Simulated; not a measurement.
# I4O8Sr4Bi4, a composed functional: a self-consistent calculation at fixed positions

Program: an electronic-structure code (development build), plane waves with its own PAW datasets. The cell is disordered. It was generated, and needn't be a real material.

## Input

Lengths are in Å, energies in eV and positions fractional. Keys for the starting density, mixing and convergence are left out.

```yaml
crystal:
  lattice:
    - [7.911277, -0.607873, -1.170769]
    - [-1.251248, 7.631531, 0.847635]
    - [-0.540275, 0.46353, 8.656228]
  atoms:
    - { symbol: I, position: [0.975196, 0.344269, 0.949] }
    - { symbol: I, position: [0.038509, 0.091199, 0.25905] }
    - { symbol: I, position: [0.52677, 0.292796, 0.832457] }
    - { symbol: I, position: [0.497905, 0.396191, 0.481642] }
    - { symbol: O, position: [0.676498, 0.607766, 0.885567] }
    - { symbol: O, position: [0.892699, 0.996066, 0.72533] }
    - { symbol: O, position: [0.885328, 0.789079, 0.974807] }
    - { symbol: O, position: [0.347678, 0.238294, 0.239048] }
    - { symbol: O, position: [0.337809, 0.872537, 0.359764] }
    - { symbol: O, position: [0.778029, 0.372721, 0.678072] }
    - { symbol: O, position: [0.481345, 0.058112, 0.506885] }
    - { symbol: O, position: [0.982349, 0.768166, 0.212997] }
    - { symbol: Sr, position: [0.647203, 0.79971, 0.276293] }
    - { symbol: Sr, position: [0.052061, 0.698835, 0.660178] }
    - { symbol: Sr, position: [0.254267, 0.95546, 0.016046] }
    - { symbol: Sr, position: [0.715127, 0.310214, 0.221099] }
    - { symbol: Bi, position: [0.375272, 0.522911, 0.005238] }
    - { symbol: Bi, position: [0.172864, 0.163347, 0.610215] }
    - { symbol: Bi, position: [0.484687, 0.727568, 0.630114] }
    - { symbol: Bi, position: [0.182041, 0.541179, 0.28854] }
kpoints:
  mp_grid: { grid: [3, 3, 2], shift: [0.5, 0.0, 0.5] }
magnetization:
  spin_polarized: false
scf:
  occupations: { method: fermi_dirac }
  lower_state_search: "off"
hamiltonian:
  pseudopotentials: { kind: paw }
  xc: { exchange: r2scan, correlation: pbe }
basis:
  ecutwfc: 500
```

## Result

- Free energy: -98494.5733 eV per cell, -4924.7287 eV per atom (its zero depends on the PAW datasets)
- Energy extrapolated to zero smearing: -98494.3877 eV per cell
- Valence electrons: 216
- k-points at the start of the run: 9
- Spin: not polarised

Electrons near each atom are the smooth valence density's integral over a sphere (radii in Å: I 1.40, O 0.95, Sr 1.40, Bi 1.40). The spheres may overlap, only waves up to 11 Å⁻¹ are summed, and the values aren't ionic charges.

| Atom | Electrons |
|---|---|
| I 1 | 15.06 |
| I 2 | 15.07 |
| I 3 | 15.09 |
| I 4 | 15.06 |
| O 5 | 5.37 |
| O 6 | 5.33 |
| O 7 | 5.24 |
| O 8 | 5.48 |
| O 9 | 5.40 |
| O 10 | 5.42 |
| O 11 | 5.34 |
| O 12 | 5.41 |
| Sr 13 | 7.96 |
| Sr 14 | 7.92 |
| Sr 15 | 7.94 |
| Sr 16 | 7.95 |
| Bi 17 | 12.72 |
| Bi 18 | 12.64 |
| Bi 19 | 12.59 |
| Bi 20 | 12.68 |

Long-wave Fourier components of the smooth valence density, as its integral over the cell times exp(-iG·r), in electrons:

| h k l | d, Å | Re | Im |
|---|---|---|---|
| 0 0 1 | 8.423 | -0.18 | -4.39 |
| 1 0 0 | 7.646 | -9.42 | -21.0 |
| 0 1 0 | 7.476 | -18.7 | -20.6 |
| 1 0 -1 | 6.235 | 36.0 | 23.0 |
| 1 -1 0 | 6.056 | 25.4 | -6.30 |
| 0 1 1 | 5.975 | -7.36 | -11.2 |
| 1 -1 -1 | 5.598 | -15.7 | 3.36 |
| 0 1 -1 | 5.273 | -18.5 | 6.34 |
| 1 0 1 | 5.222 | 4.35 | -4.40 |
| 1 1 0 | 4.838 | 21.4 | -4.45 |
| 1 -1 1 | 4.436 | 7.23 | 2.12 |
| 1 1 -1 | 4.252 | -5.72 | 0.17 |
| 0 0 2 | 4.212 | -11.0 | 1.82 |
| 1 1 1 | 4.141 | 7.21 | 2.78 |

This state isn't known to be the ground state.
